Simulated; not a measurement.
# F8V2, a composed functional: a self-consistent calculation at fixed positions

Program: an electronic-structure code (development build), plane waves with its own PAW datasets. The cell is strained, with displaced atoms. It was generated, and needn't be a real material.

## Input

Lengths are in Å, energies in eV and positions fractional. Keys for the starting density, mixing and convergence are left out.

```yaml
crystal:
  lattice:
    - [2.587261, 0.068155, -4.664665]
    - [-0.051464, 5.089418, -0.10641]
    - [2.606308, -0.12172, 4.675258]
  atoms:
    - { symbol: F, position: [0.646629, 0.420707, 0.346352] }
    - { symbol: F, position: [0.832133, 0.911944, 0.647007] }
    - { symbol: F, position: [0.332462, 0.580567, 0.642448] }
    - { symbol: F, position: [0.164968, 0.086931, 0.348357] }
    - { symbol: V, position: [0.990296, 0.991918, 0.989657] }
    - { symbol: V, position: [0.509349, 0.501769, 0.003627] }
    - { symbol: F, position: [0.163107, 0.297523, 0.914781] }
    - { symbol: F, position: [0.314018, 0.786029, 0.06448] }
    - { symbol: F, position: [0.830988, 0.698758, 0.071032] }
    - { symbol: F, position: [0.663595, 0.212646, 0.926372] }
kpoints:
  mp_grid: { grid: [4, 4, 4], shift: [0.0, 0.5, 0.5] }
magnetization:
  spin_polarized: false
scf:
  occupations: { method: gaussian, width: 0.0836 }
  lower_state_search: "off"
hamiltonian:
  pseudopotentials: { kind: paw }
  xc: { exchange: r2scan, correlation: pbe }
basis:
  ecutwfc: 500
```

## Result

- Free energy: -12317.8449 eV per cell, -1231.7845 eV per atom (its zero depends on the PAW datasets)
- Energy extrapolated to zero smearing: -12317.8371 eV per cell
- Valence electrons: 82
- k-points at the start of the run: 32
- Spin: not polarised

Electrons near each atom are the smooth valence density's integral over a sphere (radii in Å: F 0.96, V 1.40). The spheres may overlap, only waves up to 11 Å⁻¹ are summed, and the values aren't ionic charges.

| Atom | Electrons |
|---|---|
| F 1 | 6.81 |
| F 2 | 6.85 |
| F 3 | 6.77 |
| F 4 | 6.79 |
| V 5 | 14.76 |
| V 6 | 14.74 |
| F 7 | 6.78 |
| F 8 | 6.83 |
| F 9 | 6.81 |
| F 10 | 6.83 |

Long-wave Fourier components of the smooth valence density, as the integral over the cell of the density times exp(-iG·r), in electrons:

| h k l | d, Å | Re | Im |
|---|---|---|---|
| 0 1 0 | 5.085 | -1.34 | 0.65 |
| 1 0 -1 | 4.667 | 0.78 | 0.15 |
| 0 0 1 | 4.544 | 27.6 | 0.89 |
| 1 0 0 | 4.531 | 0.04 | 0.39 |
| 1 1 -1 | 3.511 | 25.5 | 0.62 |
| 0 1 -1 | 3.454 | -1.09 | -0.27 |
| 1 1 0 | 3.387 | 24.8 | 1.27 |
| 1 -1 0 | 3.379 | 25.0 | -0.87 |
| 1 -1 -1 | 3.370 | 24.0 | -1.20 |
| 0 1 1 | 3.327 | 0.06 | 1.44 |
| 1 0 -2 | 2.673 | -0.72 | 0.08 |
| 2 0 -1 | 2.665 | 17.2 | -0.24 |
| 1 0 1 | 2.596 | 0.64 | 2.06 |
| 0 2 0 | 2.543 | 7.09 | 0.29 |

This state isn't known to be the ground state.
